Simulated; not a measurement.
# Co2Br2, BLYP with spin-orbit coupling: a self-consistent calculation at fixed positions

Program: an electronic-structure code (development build), plane waves with its own PAW datasets. The cell is a known structure type with other elements put in, then strained and with its atoms displaced. It was generated, and needn't be a real material.

## Input

Lengths are in Å, energies in eV and positions fractional. Keys for the starting density, mixing and convergence are left out.

```yaml
crystal:
  lattice:
    - [1.820473, 3.14302, -0.085554]
    - [-1.955309, 3.220868, 0.065021]
    - [-0.207689, -0.016351, 5.322201]
  atoms:
    - { symbol: Co, position: [0.01577, 0.987394, 0.993114] }
    - { symbol: Co, position: [0.983025, 0.995804, 0.499999] }
    - { symbol: Br, position: [0.301116, 0.35548, 0.25256] }
    - { symbol: Br, position: [0.660618, 0.671228, 0.746966] }
kpoints:
  mp_grid: { grid: [6, 5, 4], shift: [0.0, 0.0, 0.5] }
magnetization:
  noncollinear: true
  spin_orbit: true
scf:
  occupations: { method: fermi_dirac }
hamiltonian:
  pseudopotentials: { kind: paw_fr }
  xc: blyp
basis:
  ecutwfc: 420
```

## Result

- Free energy: -15856.9446 eV per cell, -3964.2361 eV per atom (its zero depends on the PAW datasets)
- Energy extrapolated to zero smearing: -15856.8509 eV per cell
- Valence electrons: 48
- k-points at the start of the run: 60
- Spin: spinor wavefunctions, with every site's spin moment under 0.01 μB

Electrons near each atom are the smooth valence density's integral over a sphere (radii in Å: Co 1.39, Br 1.40). The spheres may overlap, only waves up to 11 Å⁻¹ are summed, and the values aren't ionic charges.

| Atom | Electrons |
|---|---|
| Co 1 | 16.70 |
| Co 2 | 16.74 |
| Br 3 | 6.31 |
| Br 4 | 6.33 |

Long-wave Fourier components of the smooth valence density, as its integral over the cell times exp(-iG·r), in electrons:

| h k l | d, Å | Re | Im |
|---|---|---|---|
| 0 0 1 | 5.310 | -0.20 | 0.66 |
| 0 1 0 | 3.301 | 22.8 | 1.71 |
| 1 0 0 | 3.181 | 23.3 | -0.23 |
| 1 1 0 | 3.180 | 22.7 | 1.36 |
| 0 1 1 | 2.889 | -4.40 | 1.56 |
| 1 0 -1 | 2.819 | 4.45 | -2.52 |
| 1 1 -1 | 2.739 | -3.88 | -2.52 |
| 0 1 -1 | 2.725 | 3.92 | -0.23 |
| 1 1 1 | 2.717 | 4.08 | -1.16 |
| 0 0 2 | 2.655 | 19.3 | 1.01 |
| 1 0 1 | 2.647 | -3.84 | -2.40 |
| 0 1 2 | 2.137 | 21.5 | 1.88 |
| 1 0 -2 | 2.114 | 20.8 | -0.72 |
| 1 1 -2 | 2.047 | 20.5 | 0.30 |

A later search on this cell and these settings reached a lower state, so the state above isn't the ground state.
